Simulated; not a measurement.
# Au4Yb2, r2SCAN: a self-consistent calculation at fixed positions

Program: an electronic-structure code (development build), plane waves with its own PAW datasets. The cell is strained, with displaced atoms. It was generated, and needn't be a real material.

## Input

Lengths are in Å, energies in eV and positions fractional. Keys for the starting density, mixing and convergence are left out.

```yaml
crystal:
  lattice:
    - [-1.777282, 1.710361, 4.336129]
    - [3.565217, 0.005429, 0.002136]
    - [1.78814, 5.316241, -4.407418]
  atoms:
    - { symbol: Au, position: [0.42879, 0.273753, 0.769937] }
    - { symbol: Au, position: [0.049778, 0.287246, 0.3461] }
    - { symbol: Au, position: [0.001696, 0.776816, 0.669003] }
    - { symbol: Au, position: [0.541322, 0.603977, 0.202386] }
    - { symbol: Yb, position: [0.043033, 0.073692, 0.995771] }
    - { symbol: Yb, position: [0.456863, 0.94819, 0.466038] }
kpoints:
  mp_grid: { grid: [4, 5, 3], shift: [0.5, 0.0, 0.5] }
magnetization:
  spin_polarized: false
scf:
  occupations: { method: gaussian, width: 0.0255 }
  lower_state_search: "off"
hamiltonian:
  pseudopotentials: { kind: paw }
  xc: r2scan
basis:
  ecutwfc: 500
```

## Result

- Free energy: -80266.0519 eV per cell, -13377.6753 eV per atom (its zero depends on the PAW datasets)
- Energy extrapolated to zero smearing: -80266.0507 eV per cell
- Valence electrons: 124
- k-points at the start of the run: 30
- Spin: not polarised

Electrons near each atom are the smooth valence density's integral over a sphere (radii in Å: Au 1.40, Yb 1.40). The spheres may overlap, only waves up to 11 Å⁻¹ are summed, and the values aren't ionic charges.

| Atom | Electrons |
|---|---|
| Au 1 | 18.33 |
| Au 2 | 18.29 |
| Au 3 | 18.42 |
| Au 4 | 18.11 |
| Yb 5 | 22.28 |
| Yb 6 | 22.63 |

Long-wave Fourier components of the smooth valence density, as the integral over the cell of the density times exp(-iG·r), in electrons:

| h k l | d, Å | Re | Im |
|---|---|---|---|
| 0 0 1 | 6.561 | -10.4 | -2.56 |
| 1 0 0 | 4.432 | 1.19 | -18.0 |
| 1 0 -1 | 4.354 | 10.6 | -3.39 |
| 0 1 0 | 3.301 | 19.2 | -6.89 |
| 1 -1 -1 | 3.298 | 0.21 | 0.54 |
| 0 0 2 | 3.281 | -0.83 | 5.19 |
| 1 0 1 | 3.235 | 19.4 | 7.88 |
| 1 0 -2 | 3.146 | 2.65 | -3.18 |
| 0 1 1 | 3.127 | -2.94 | -2.69 |
| 1 -1 0 | 3.118 | 20.6 | -1.14 |
| 1 -1 -2 | 2.801 | 0.83 | 21.5 |
| 0 1 -1 | 2.798 | -2.87 | -18.3 |
| 0 1 2 | 2.506 | 54.5 | 7.43 |
| 1 -1 1 | 2.498 | 58.6 | 2.28 |

This state isn't known to be the ground state.
